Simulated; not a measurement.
# Ge2Zn2P4, revPBE: a self-consistent calculation at fixed positions

Program: an electronic-structure code (development build), plane waves with its own PAW datasets. The cell is a crystal's, with a point defect. It was generated, and needn't be a real material.

## Input

Lengths are in Å, energies in eV and positions fractional. Keys for the starting density, mixing and convergence are left out.

```yaml
crystal:
  lattice:
    - [-0.008044, 5.371742, 0.03654]
    - [5.492239, -0.008044, -0.03778]
    - [2.779324, 2.645845, -5.381931]
  atoms:
    - { symbol: Ge, position: [0.506846, 0.52853, 0.985798] }
    - { symbol: Zn, position: [0.25105, 0.774142, 0.493481] }
    - { symbol: Zn, position: [0.991742, 0.989092, 0.039279] }
    - { symbol: Ge, position: [0.767094, 0.249929, 0.503656] }
    - { symbol: P, position: [0.346515, 0.400713, 0.746181] }
    - { symbol: P, position: [0.616608, 0.08646, 0.262458] }
    - { symbol: P, position: [0.836109, 0.839236, 0.772088] }
    - { symbol: P, position: [0.152343, 0.598794, 0.26165] }
kpoints:
  mp_grid: { grid: [4, 4, 4], shift: [0.0, 0.5, 0.0] }
magnetization:
  spin_polarized: false
scf:
  occupations: { method: fermi_dirac }
  lower_state_search: "off"
hamiltonian:
  pseudopotentials: { kind: paw }
  xc: revpbe
total_charge: 1
basis:
  ecutwfc: 420
```

## Result

- Free energy: -18282.8873 eV per cell, -2285.3609 eV per atom (its zero depends on the PAW datasets)
- Energy extrapolated to zero smearing: -18282.8347 eV per cell
- Valence electrons: 71
- k-points at the start of the run: 32
- Spin: not polarised

Electrons near each atom are the smooth valence density's integral over a sphere (radii in Å: Ge 1.40, Zn 1.40, P 1.39). The spheres may overlap, only waves up to 11 Å⁻¹ are summed, and the values aren't ionic charges.

| Atom | Electrons |
|---|---|
| Ge 1 | 13.43 |
| Zn 2 | 11.78 |
| Zn 3 | 11.42 |
| Ge 4 | 12.94 |
| P 5 | 4.46 |
| P 6 | 4.66 |
| P 7 | 4.87 |
| P 8 | 4.66 |

Long-wave Fourier components of the smooth valence density, as its integral over the cell times exp(-iG·r), in electrons:

| h k l | d, Å | Re | Im |
|---|---|---|---|
| 0 0 1 | 5.381 | -0.47 | -1.64 |
| 0 1 1 | 4.919 | -2.90 | 0.15 |
| 0 1 0 | 4.865 | -0.61 | 2.27 |
| 1 0 0 | 4.832 | -1.12 | 2.13 |
| 1 0 1 | 4.780 | -3.81 | -3.08 |
| 1 -1 0 | 3.845 | 0.12 | 3.44 |
| 1 1 1 | 3.835 | 0.10 | -0.74 |
| 1 -1 -1 | 3.158 | 36.9 | -5.21 |
| 1 1 2 | 3.123 | 36.6 | -13.4 |
| 1 1 0 | 3.123 | 34.9 | 3.92 |
| 1 -1 1 | 3.100 | 36.8 | 7.53 |
| 0 1 2 | 3.022 | -1.82 | -4.88 |
| 1 0 -1 | 3.002 | -1.31 | 2.70 |
| 0 1 -1 | 2.984 | -2.57 | 7.22 |

This state isn't known to be the ground state.
